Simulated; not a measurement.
# Li2Mn4O8, a composed functional: a self-consistent calculation at fixed positions

Program: an electronic-structure code (development build), plane waves with its own PAW datasets. The cell matches entry 1514041 of the Crystallography Open Database, at 1.006 times its volume per atom.

## Input

Lengths are in Å, energies in eV and positions fractional. Keys for the starting density, mixing and convergence are left out.

```yaml
crystal:
  lattice:
    - [0.0, 4.1287463, 4.1287463]
    - [4.1287463, 0.0, 4.1287463]
    - [4.1287463, 4.1287463, 0.0]
  atoms:
    - { symbol: Li, position: [0.125, 0.125, 0.125] }
    - { symbol: Li, position: [0.875, 0.875, 0.875] }
    - { symbol: Mn, position: [0.5, 0.5, 0.5] }
    - { symbol: Mn, position: [0.0, 0.5, 0.5] }
    - { symbol: Mn, position: [0.5, 0.5, 0.0] }
    - { symbol: Mn, position: [0.5, 0.0, 0.5] }
    - { symbol: O, position: [0.26214, 0.26214, 0.26214] }
    - { symbol: O, position: [0.28642, 0.73786, 0.73786] }
    - { symbol: O, position: [0.26214, 0.26214, 0.71358] }
    - { symbol: O, position: [0.73786, 0.28642, 0.73786] }
    - { symbol: O, position: [0.71358, 0.26214, 0.26214] }
    - { symbol: O, position: [0.73786, 0.73786, 0.73786] }
    - { symbol: O, position: [0.26214, 0.71358, 0.26214] }
    - { symbol: O, position: [0.73786, 0.73786, 0.28642] }
kpoints:
  mp_grid: { grid: [4, 4, 4], shift: [0.0, 0.0, 0.0] }
magnetization:
  spin_polarized: true
scf:
  occupations: { method: gaussian, width: 0.2429 }
hamiltonian:
  pseudopotentials: { kind: paw }
  xc: { exchange: { rpbe: 0.62, rpw86: 0.38 }, correlation: pbe }
basis:
  ecutwfc: 420
```

## Result

- Free energy: -20627.1793 eV per cell, -1473.3699 eV per atom (its zero depends on the PAW datasets)
- Energy extrapolated to zero smearing: -20627.1089 eV per cell
- Valence electrons: 114
- k-points at the start of the run: 8
- Spin: collinear
- Total spin moment of the cell: about 10.0 μB

Electrons near each atom are the smooth valence density's integral over a sphere (radii in Å: Li 1.40, Mn 1.40, O 0.95). The spheres may overlap, only waves up to 11 Å⁻¹ are summed, and the values aren't ionic charges. The spin moments are the program's own, from other spheres that don't overlap.

| Atom | Electrons | Spin moment, μB |
|---|---|---|
| Li 1 | 3.55 | 0.01 |
| Li 2 | 3.55 | 0.01 |
| Mn 3 | 15.34 | 2.15 |
| Mn 4 | 15.34 | 2.15 |
| Mn 5 | 15.34 | 2.15 |
| Mn 6 | 15.34 | 2.15 |
| O 7 | 5.70 | 0.02 |
| O 8 | 5.70 | 0.02 |
| O 9 | 5.70 | 0.02 |
| O 10 | 5.70 | 0.02 |
| O 11 | 5.70 | 0.02 |
| O 12 | 5.70 | 0.02 |
| O 13 | 5.70 | 0.02 |
| O 14 | 5.70 | 0.02 |

Long-wave Fourier components of the smooth valence density, as its integral over the cell times exp(-iG·r), in electrons:

| h k l | d, Å | Re | Im |
|---|---|---|---|
| 0 0 1 | 4.768 | -26.7 | 0.00 |
| 0 1 0 | 4.768 | -26.7 | 0.00 |
| 1 0 0 | 4.768 | -26.7 | 0.00 |
| 1 1 1 | 4.768 | 26.7 | 0.00 |
| 1 2 1 | 2.920 | -4.50 | 0.00 |
| 2 1 1 | 2.920 | -4.50 | 0.00 |
| 0 1 -1 | 2.920 | 4.50 | 0.00 |
| 1 0 -1 | 2.920 | 4.50 | 0.00 |
| 1 1 2 | 2.920 | -4.50 | 0.00 |
| 1 -1 0 | 2.920 | 4.50 | 0.00 |
| 0 1 2 | 2.490 | -19.3 | 0.00 |
| 0 2 1 | 2.490 | -19.3 | 0.00 |
| 1 0 2 | 2.490 | -19.3 | 0.00 |
| 1 1 -1 | 2.490 | 19.3 | 0.00 |

This state isn't known to be the ground state.
